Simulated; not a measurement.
# COH2, a composed functional: a self-consistent calculation at fixed positions

Program: an electronic-structure code (development build), plane waves with its own PAW datasets. The system is an isolated atom, molecule or cluster in a periodic box.

## Input

Lengths are in Å, energies in eV and positions fractional. Keys for the starting density, mixing and convergence are left out.

```yaml
crystal:
  lattice:
    - [11.602859, 0.0, 0.0]
    - [0.0, 11.795402, 0.0]
    - [0.0, 0.0, 10.87163]
  atoms:
    - { symbol: C, position: [0.476307131, 0.501575993, 0.487298389] }
    - { symbol: O, position: [0.569659776, 0.50729042, 0.540714994] }
    - { symbol: H, position: [0.443140488, 0.423315514, 0.459285006] }
    - { symbol: H, position: [0.430340224, 0.576684486, 0.467501963] }
kpoints:
  mp_grid: { grid: [1, 1, 1], shift: [0.0, 0.0, 0.0] }
magnetization:
  spin_polarized: false
scf:
  occupations: { method: fermi_dirac, width: 0.0513 }
  lower_state_search: "off"
hamiltonian:
  pseudopotentials: { kind: paw }
  xc:
    exchange: { pbe: { weight: 1.0, kappa: 1.138, mu: 0.1916 } }
    correlation: pbe
basis:
  ecutwfc: 420
```

## Result

- Free energy: -846.7369 eV per cell, -211.6842 eV per atom (its zero depends on the PAW datasets)
- Energy extrapolated to zero smearing: -846.7369 eV per cell
- Valence electrons: 12
- k-points at the start of the run: 1
- Spin: not polarised

Electrons near each atom are the smooth valence density's integral over a sphere (radii in Å: C 1.06, O 0.95, H 0.66). The spheres may overlap, only waves up to 11 Å⁻¹ are summed, and the values aren't ionic charges.

| Atom | Electrons |
|---|---|
| C 1 | 5.06 |
| O 2 | 5.87 |
| H 3 | 0.94 |
| H 4 | 0.93 |

Long-wave Fourier components of the smooth valence density, as its integral over the cell times exp(-iG·r), in electrons:

| h k l | d, Å | Re | Im |
|---|---|---|---|
| 0 1 0 | 11.795 | -11.4 | 0.32 |
| 1 0 0 | 11.603 | -10.9 | 1.38 |
| 0 0 1 | 10.872 | -11.3 | 0.86 |
| 1 1 0 | 8.272 | 10.3 | -1.69 |
| 1 -1 0 | 8.272 | 10.4 | -1.14 |
| 0 1 1 | 7.994 | 10.7 | -1.18 |
| 0 1 -1 | 7.994 | 10.9 | 0.57 |
| 1 0 1 | 7.933 | 9.42 | -2.01 |
| 1 0 -1 | 7.933 | 11.1 | -0.55 |
| 1 1 1 | 6.583 | -8.83 | 2.30 |
| 1 1 -1 | 6.583 | -10.6 | 0.86 |
| 1 -1 1 | 6.583 | -9.14 | 1.83 |
| 1 -1 -1 | 6.583 | -10.6 | 0.28 |
| 0 2 0 | 5.898 | 9.94 | -0.59 |

This state isn't known to be the ground state.
